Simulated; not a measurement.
# V3I6O6, PBEsol: a self-consistent calculation at fixed positions

Program: an electronic-structure code (development build), plane waves with its own PAW datasets. The cell is a slab in vacuum. It was generated, and needn't be a real material.

## Input

Lengths are in Å, energies in eV and positions fractional. Keys for the starting density, mixing and convergence are left out.

```yaml
crystal:
  lattice:
    - [3.980479, 0.0, 0.0]
    - [0.097588, 3.831328, 0.0]
    - [0.0, 0.0, 33.067309]
  atoms:
    - { symbol: V, position: [0.218243, 0.231932, 0.131117] }
    - { symbol: V, position: [0.714111, 0.759186, 0.382272] }
    - { symbol: V, position: [0.225127, 0.247059, 0.644806] }
    - { symbol: I, position: [0.219856, 0.26554, 0.052629] }
    - { symbol: I, position: [0.825211, 0.759356, 0.302686] }
    - { symbol: I, position: [0.240401, 0.188322, 0.555327] }
    - { symbol: I, position: [0.309981, 0.228299, 0.212135] }
    - { symbol: I, position: [0.766699, 0.642162, 0.463267] }
    - { symbol: I, position: [0.224312, 0.192017, 0.715202] }
    - { symbol: O, position: [0.771681, 0.22809, 0.121452] }
    - { symbol: O, position: [0.20736, 0.728897, 0.389599] }
    - { symbol: O, position: [0.789675, 0.188341, 0.642277] }
    - { symbol: O, position: [0.275606, 0.759667, 0.122416] }
    - { symbol: O, position: [0.736029, 0.253577, 0.381589] }
    - { symbol: O, position: [0.2554, 0.703834, 0.63329] }
kpoints:
  mp_grid: { grid: [5, 5, 1], shift: [0.5, 0.5, 0.0] }
magnetization:
  spin_polarized: false
scf:
  occupations: { method: fermi_dirac }
  lower_state_search: "off"
hamiltonian:
  pseudopotentials: { kind: paw }
  xc: pbesol
basis:
  ecutwfc: 420
```

## Result

- Free energy: -56613.3977 eV per cell, -3774.2265 eV per atom (its zero depends on the PAW datasets)
- Energy extrapolated to zero smearing: -56613.1709 eV per cell
- Valence electrons: 177
- k-points at the start of the run: 13
- Spin: not polarised

Electrons near each atom are the smooth valence density's integral over a sphere (radii in Å: V 1.40, I 1.40, O 0.95). The spheres may overlap, only waves up to 11 Å⁻¹ are summed, and the values aren't ionic charges.

| Atom | Electrons |
|---|---|
| V 1 | 12.84 |
| V 2 | 12.62 |
| V 3 | 13.20 |
| I 4 | 14.97 |
| I 5 | 14.98 |
| I 6 | 14.90 |
| I 7 | 15.00 |
| I 8 | 14.93 |
| I 9 | 15.15 |
| O 10 | 5.51 |
| O 11 | 5.47 |
| O 12 | 5.54 |
| O 13 | 5.54 |
| O 14 | 5.54 |
| O 15 | 5.55 |

Long-wave Fourier components of the smooth valence density, as its integral over the cell times exp(-iG·r), in electrons:

| h k l | d, Å | Re | Im |
|---|---|---|---|
| 0 0 1 | 33.067 | -38.4 | -34.6 |
| 0 0 2 | 16.534 | -5.00 | -42.2 |
| 0 0 3 | 11.022 | 19.0 | -26.8 |
| 0 0 4 | 8.267 | -28.8 | 7.05 |
| 0 0 5 | 6.614 | -8.37 | -5.33 |
| 0 0 6 | 5.511 | -3.47 | -7.58 |
| 0 0 7 | 4.724 | -1.47 | 6.02 |
| 0 0 8 | 4.133 | 7.00 | -4.22 |
| 1 0 0 | 3.979 | 10.6 | -34.2 |
| 1 0 1 | 3.951 | 18.6 | -20.4 |
| 1 0 -1 | 3.951 | -23.7 | -24.2 |
| 1 0 2 | 3.869 | -64.5 | 5.16 |
| 1 0 -2 | 3.869 | 65.6 | 9.66 |
| 0 1 0 | 3.831 | 4.92 | -34.1 |

This state isn't known to be the ground state.
